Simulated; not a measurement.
# Mn2O6La2, PBE +U: a self-consistent calculation at fixed positions

Program: an electronic-structure code (development build), plane waves with its own PAW datasets. The cell is a known structure type with other elements put in, at an estimated volume. It was generated, and needn't be a real material.

## Input

Lengths are in Å, energies in eV and positions fractional. Keys for the starting density, mixing and convergence are left out.

```yaml
crystal:
  lattice:
    - [3.95388028, 0.0, 0.0]
    - [0.0, 3.95388028, 0.0]
    - [0.0, 0.0, 7.90776056]
  atoms:
    - { symbol: Mn, position: [0.0, 0.0, 0.0], spin: 4.5 }
    - { symbol: Mn, position: [0.0, 0.0, 0.5], spin: 4.5 }
    - { symbol: O, position: [0.5, 0.0, 0.0] }
    - { symbol: O, position: [0.5, 0.0, 0.5] }
    - { symbol: O, position: [0.0, 0.5, 0.0] }
    - { symbol: O, position: [0.0, 0.5, 0.5] }
    - { symbol: O, position: [0.0, 0.0, 0.25] }
    - { symbol: O, position: [0.0, 0.0, 0.75] }
    - { symbol: La, position: [0.5, 0.5, 0.25] }
    - { symbol: La, position: [0.5, 0.5, 0.75] }
kpoints:
  mp_grid: { grid: [5, 5, 3], shift: [0.5, 0.5, 0.5] }
magnetization:
  spin_polarized: true
scf:
  occupations: { method: gaussian, width: 0.0591 }
hamiltonian:
  pseudopotentials: { kind: paw }
  xc: pbe
  hubbard:
    sites: [{ species: Mn, l: d, u_eff: 4.07 }]
    projectors: all-electron-ortho-atomic
basis:
  ecutwfc: 420
```

## Result

- Free energy: -23709.4448 eV per cell, -2370.9445 eV per atom (its zero depends on the PAW datasets)
- Energy extrapolated to zero smearing: -23709.4434 eV per cell
- Valence electrons: 88
- k-points at the start of the run: 38 (the crystal's symmetry wasn't imposed)
- Spin: collinear
- Total spin moment of the cell: about 8.0 μB

Electrons near each atom are the smooth valence density's integral over a sphere (radii in Å: Mn 1.40, O 0.95, La 1.40). The spheres may overlap, only waves up to 11 Å⁻¹ are summed, and the values aren't ionic charges. The spin moments are the program's own, from other spheres that don't overlap.

| Atom | Electrons | Spin moment, μB |
|---|---|---|
| Mn 1 | 15.20 | 3.50 |
| Mn 2 | 15.20 | 3.50 |
| O 3 | 5.69 | -0.03 |
| O 4 | 5.69 | -0.03 |
| O 5 | 5.69 | -0.03 |
| O 6 | 5.69 | -0.03 |
| O 7 | 5.69 | -0.04 |
| O 8 | 5.69 | -0.04 |
| La 9 | 8.05 | 0.02 |
| La 10 | 8.05 | 0.02 |

Long-wave Fourier components of the smooth valence density, as its integral over the cell times exp(-iG·r), in electrons:

| h k l | d, Å | Re | Im |
|---|---|---|---|
| 0 0 2 | 3.954 | 22.2 | 0.00 |
| 0 1 0 | 3.954 | 22.2 | 0.00 |
| 1 0 0 | 3.954 | 22.2 | 0.00 |
| 0 1 2 | 2.796 | 18.0 | 0.00 |
| 0 1 -2 | 2.796 | 18.0 | 0.00 |
| 1 0 2 | 2.796 | 18.0 | 0.00 |
| 1 0 -2 | 2.796 | 18.0 | 0.00 |
| 1 1 0 | 2.796 | 18.0 | 0.00 |
| 1 -1 0 | 2.796 | 18.0 | 0.00 |
| 1 1 2 | 2.283 | -8.96 | 0.00 |
| 1 1 -2 | 2.283 | -8.96 | 0.00 |
| 1 -1 2 | 2.283 | -8.96 | 0.00 |
| 1 -1 -2 | 2.283 | -8.96 | 0.00 |
| 0 0 4 | 1.977 | 35.3 | 0.00 |

This state isn't known to be the ground state.
